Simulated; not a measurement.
# Ag2O4Rb2, a composed functional: a self-consistent calculation at fixed positions

Program: an electronic-structure code (development build), plane waves with its own PAW datasets. The cell is a known structure type with other elements put in, then strained and with its atoms displaced. It was generated, and needn't be a real material.

## Input

Lengths are in Å, energies in eV and positions fractional. Keys for the starting density, mixing and convergence are left out.

```yaml
crystal:
  lattice:
    - [4.931157, 0.001892, -0.011829]
    - [2.463199, -6.266676, 0.039544]
    - [0.013438, 0.041072, -5.562087]
  atoms:
    - { symbol: Ag, position: [0.037745, 0.982562, 0.73351] }
    - { symbol: Ag, position: [0.975143, 0.031487, 0.235714] }
    - { symbol: O, position: [0.063032, 0.80873, 0.987971] }
    - { symbol: O, position: [0.880088, 0.2327, 0.495104] }
    - { symbol: O, position: [0.913165, 0.201897, 0.993151] }
    - { symbol: O, position: [0.086227, 0.805177, 0.487082] }
    - { symbol: Rb, position: [0.29499, 0.400413, 0.719171] }
    - { symbol: Rb, position: [0.690582, 0.624946, 0.248419] }
kpoints:
  mp_grid: { grid: [4, 3, 3], shift: [0.5, 0.0, 0.0] }
magnetization:
  spin_polarized: false
scf:
  occupations: { method: fermi_dirac }
  lower_state_search: "off"
hamiltonian:
  pseudopotentials: { kind: paw }
  xc: { exchange: r2scan, correlation: pbesol }
basis:
  ecutwfc: 500
```

## Result

- Free energy: -24067.4245 eV per cell, -3008.4281 eV per atom (its zero depends on the PAW datasets)
- Energy extrapolated to zero smearing: -24067.4245 eV per cell
- Valence electrons: 80
- k-points at the start of the run: 18
- Spin: not polarised

Electrons near each atom are the smooth valence density's integral over a sphere (radii in Å: Ag 1.40, O 0.95, Rb 1.40). The spheres may overlap, only waves up to 11 Å⁻¹ are summed, and the values aren't ionic charges.

| Atom | Electrons |
|---|---|
| Ag 1 | 19.23 |
| Ag 2 | 19.26 |
| O 3 | 5.76 |
| O 4 | 5.68 |
| O 5 | 5.83 |
| O 6 | 5.81 |
| Rb 7 | 7.47 |
| Rb 8 | 7.47 |

Long-wave Fourier components of the smooth valence density, as the integral over the cell of the density times exp(-iG·r), in electrons:

| h k l | d, Å | Re | Im |
|---|---|---|---|
| 0 1 0 | 6.267 | 28.8 | -1.06 |
| 0 0 1 | 5.562 | -1.52 | -0.11 |
| 1 0 0 | 4.590 | 44.8 | 0.24 |
| 1 1 0 | 4.588 | 42.6 | -2.26 |
| 0 1 -1 | 4.190 | -1.27 | 0.74 |
| 0 1 1 | 4.130 | 4.72 | 0.17 |
| 1 0 1 | 3.557 | 15.8 | 1.63 |
| 1 1 -1 | 3.541 | 7.75 | -0.65 |
| 1 1 1 | 3.538 | -8.48 | -0.21 |
| 1 0 -1 | 3.523 | -13.7 | 1.03 |
| 1 -1 0 | 3.189 | 26.9 | 0.06 |
| 1 2 0 | 3.187 | 25.2 | -3.68 |
| 0 2 0 | 3.134 | 10.1 | 0.11 |
| 1 -1 1 | 2.784 | 5.73 | 0.55 |

This state isn't known to be the ground state.
